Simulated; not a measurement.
# Pt2F12Zn2, a composed functional: a self-consistent calculation at fixed positions

Program: an electronic-structure code (development build), plane waves with its own PAW datasets. The cell is a slab in vacuum. It was generated, and needn't be a real material.

## Input

Lengths are in Å, energies in eV and positions fractional. Keys for the starting density, mixing and convergence are left out.

```yaml
crystal:
  lattice:
    - [5.068168, 0.0, 0.0]
    - [-2.545489, 4.817279, 0.0]
    - [0.0, 0.0, 18.199497]
  atoms:
    - { symbol: Pt, position: [0.154749, 0.861518, 0.093105] }
    - { symbol: Pt, position: [0.539196, 0.66709, 0.318335] }
    - { symbol: F, position: [0.88087, 0.599802, 0.149156] }
    - { symbol: F, position: [0.311558, 0.351905, 0.35931] }
    - { symbol: F, position: [0.373106, 0.680855, 0.062729] }
    - { symbol: F, position: [0.776084, 0.44559, 0.294271] }
    - { symbol: F, position: [0.847218, 0.735891, 0.020125] }
    - { symbol: F, position: [0.326716, 0.488077, 0.234745] }
    - { symbol: F, position: [0.429021, 0.226765, 0.036456] }
    - { symbol: F, position: [0.842851, 0.98977, 0.28355] }
    - { symbol: F, position: [0.012695, 0.115539, 0.116072] }
    - { symbol: F, position: [0.433953, 0.937816, 0.346965] }
    - { symbol: F, position: [0.439187, 0.023855, 0.179105] }
    - { symbol: F, position: [0.837339, 0.85623, 0.392579] }
    - { symbol: Zn, position: [0.851657, 0.214948, 0.201266] }
    - { symbol: Zn, position: [0.320598, 0.059313, 0.432857] }
kpoints:
  mp_grid: { grid: [4, 4, 1], shift: [0.0, 0.5, 0.0] }
magnetization:
  spin_polarized: false
scf:
  occupations: { method: methfessel_paxton, width: 0.0146 }
  lower_state_search: "off"
hamiltonian:
  pseudopotentials: { kind: paw }
  xc: { exchange: r2scan, correlation: pbesol }
basis:
  ecutwfc: 500
```

## Result

- Free energy: -41484.1374 eV per cell, -2592.7586 eV per atom (its zero depends on the PAW datasets)
- Energy extrapolated to zero smearing: -41484.1371 eV per cell
- Valence electrons: 144
- k-points at the start of the run: 8
- Spin: not polarised

Electrons near each atom are the smooth valence density's integral over a sphere (radii in Å: Pt 1.40, F 0.96, Zn 1.40). The spheres may overlap, only waves up to 11 Å⁻¹ are summed, and the values aren't ionic charges.

| Atom | Electrons |
|---|---|
| Pt 1 | 17.77 |
| Pt 2 | 18.36 |
| F 3 | 6.85 |
| F 4 | 6.95 |
| F 5 | 6.69 |
| F 6 | 6.69 |
| F 7 | 6.67 |
| F 8 | 6.79 |
| F 9 | 6.60 |
| F 10 | 6.88 |
| F 11 | 6.81 |
| F 12 | 6.83 |
| F 13 | 6.77 |
| F 14 | 6.77 |
| Zn 15 | 11.50 |
| Zn 16 | 10.99 |

Long-wave Fourier components of the smooth valence density, as its integral over the cell times exp(-iG·r), in electrons:

| h k l | d, Å | Re | Im |
|---|---|---|---|
| 0 0 1 | 18.200 | 16.3 | -99.4 |
| 0 0 2 | 9.100 | -15.1 | -3.96 |
| 0 0 3 | 6.066 | 20.0 | -27.8 |
| 0 1 0 | 4.817 | 17.2 | 14.1 |
| 0 1 1 | 4.657 | 5.51 | -0.12 |
| 0 1 -1 | 4.657 | -6.79 | 13.3 |
| 0 0 4 | 4.550 | -16.2 | -22.4 |
| 1 -1 0 | 4.490 | 11.8 | -8.47 |
| 1 0 0 | 4.481 | -8.70 | -6.57 |
| 1 -1 1 | 4.359 | -1.62 | -16.4 |
| 1 -1 -1 | 4.359 | -14.0 | -5.61 |
| 1 0 1 | 4.351 | 19.4 | 3.54 |
| 1 0 -1 | 4.351 | 14.7 | -10.2 |
| 0 1 2 | 4.258 | 11.6 | 3.94 |

This state isn't known to be the ground state.
